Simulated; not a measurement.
# WOs, ωPBEh: a self-consistent calculation at fixed positions

Program: an electronic-structure code (development build), plane waves with its own PAW datasets. The cell is a known structure type with other elements put in, at an estimated volume. It was generated, and needn't be a real material.

## Input

Lengths are in Å, energies in eV and positions fractional. Keys for the starting density, mixing and convergence are left out.

```yaml
crystal:
  lattice:
    - [1.5889298, 2.75210255, 0.0]
    - [-1.5889298, 2.75210255, 0.0]
    - [0.0, 0.0, 3.09883445]
  atoms:
    - { symbol: W, position: [0.0, 0.0, 0.0], spin: 1.0 }
    - { symbol: Os, position: [0.66667, 0.66666, 0.5], spin: 2.0 }
kpoints:
  mp_grid: { grid: [6, 6, 6], shift: [0, 0, 0] }
magnetization:
  spin_polarized: true
scf:
  occupations: { method: fermi_dirac, width: 0.0989 }
hamiltonian:
  pseudopotentials: { kind: paw }
  xc: wpbeh
basis:
  ecutwfc: 420
```

## Result

- Free energy: -21747.0219 eV per cell, -10873.5110 eV per atom (its zero depends on the PAW datasets)
- Energy extrapolated to zero smearing: -21747.0061 eV per cell
- Valence electrons: 30
- k-points at the start of the run: 28
- Spin: collinear, with every site's spin moment under 0.01 μB

Electrons near each atom are the smooth valence density's integral over a sphere (radii in Å: W 1.40, Os 1.40). The spheres may overlap, only waves up to 11 Å⁻¹ are summed, and the values aren't ionic charges.

| Atom | Electrons |
|---|---|
| W 1 | 13.57 |
| Os 2 | 16.01 |

Long-wave Fourier components of the smooth valence density, as its integral over the cell times exp(-iG·r), in electrons:

| h k l | d, Å | Re | Im |
|---|---|---|---|
| 0 0 1 | 3.099 | -1.83 | 0.00 |
| 1 1 0 | 2.752 | 2.50 | -7.22 |
| 0 1 0 | 2.752 | 2.50 | 7.22 |
| 1 0 0 | 2.752 | 2.50 | 7.22 |
| 0 1 1 | 2.058 | 6.79 | -4.65 |
| 0 1 -1 | 2.058 | 6.79 | -4.65 |
| 1 0 1 | 2.058 | 6.79 | -4.65 |
| 1 0 -1 | 2.058 | 6.79 | -4.65 |
| 1 1 1 | 2.058 | 6.79 | 4.65 |
| 1 1 -1 | 2.058 | 6.79 | 4.65 |
| 1 2 0 | 1.589 | 5.12 | 0.00 |
| 2 1 0 | 1.589 | 5.12 | 0.00 |
| 1 -1 0 | 1.589 | 5.12 | 0.00 |
| 0 0 2 | 1.549 | 4.73 | 0.00 |

This state isn't known to be the ground state.
